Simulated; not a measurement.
# GaF2Br, PBE: a self-consistent calculation at fixed positions

Program: an electronic-structure code (development build), plane waves with its own PAW datasets. The system is an isolated atom, molecule or cluster in a periodic box.

## Input

Lengths are in Å, energies in eV and positions fractional. Keys for the starting density, mixing and convergence are left out.

```yaml
crystal:
  lattice:
    - [15.668566, 0.0, 0.0]
    - [0.0, 15.668566, 0.0]
    - [0.0, 0.0, 15.668566]
  atoms:
    - { symbol: Ga, position: [0.5, 0.5, 0.5] }
    - { symbol: F, position: [0.604753212, 0.5, 0.543034381] }
    - { symbol: F, position: [0.447623394, 0.590718943, 0.543034381] }
    - { symbol: Br, position: [0.428470243, 0.376106826, 0.558771254] }
kpoints:
  mp_grid: { grid: [1, 1, 1], shift: [0.0, 0.0, 0.0] }
magnetization:
  spin_polarized: false
scf:
  occupations: { method: fermi_dirac }
  lower_state_search: "off"
hamiltonian:
  pseudopotentials: { kind: paw }
  xc: pbe
basis:
  ecutwfc: 420
```

## Result

- Free energy: -8183.0886 eV per cell, -2045.7721 eV per atom (its zero depends on the PAW datasets)
- Energy extrapolated to zero smearing: -8183.0884 eV per cell
- Valence electrons: 34
- k-points at the start of the run: 1
- Spin: not polarised

Electrons near each atom are the smooth valence density's integral over a sphere (radii in Å: Ga 1.40, F 0.96, Br 1.40). The spheres may overlap, only waves up to 11 Å⁻¹ are summed, and the values aren't ionic charges.

| Atom | Electrons |
|---|---|
| Ga 1 | 12.64 |
| F 2 | 6.67 |
| F 3 | 6.67 |
| Br 4 | 5.96 |

Long-wave Fourier components of the smooth valence density, as its integral over the cell times exp(-iG·r), in electrons:

| h k l | d, Å | Re | Im |
|---|---|---|---|
| 0 0 1 | 15.669 | -32.5 | 6.39 |
| 0 1 0 | 15.669 | -30.3 | -0.97 |
| 1 0 0 | 15.669 | -30.8 | -0.92 |
| 0 1 1 | 11.079 | 29.6 | -4.61 |
| 0 1 -1 | 11.079 | 28.4 | 5.97 |
| 1 0 1 | 11.079 | 29.9 | -4.80 |
| 1 0 -1 | 11.079 | 29.0 | 6.25 |
| 1 1 0 | 11.079 | 26.7 | 0.26 |
| 1 -1 0 | 11.079 | 28.2 | -0.93 |
| 1 1 1 | 9.046 | -26.3 | 4.27 |
| 1 1 -1 | 9.046 | -25.2 | -4.13 |
| 1 -1 1 | 9.046 | -26.6 | 5.68 |
| 1 -1 -1 | 9.046 | -27.4 | -4.12 |
| 0 0 2 | 7.834 | 28.2 | -11.4 |

This state isn't known to be the ground state.
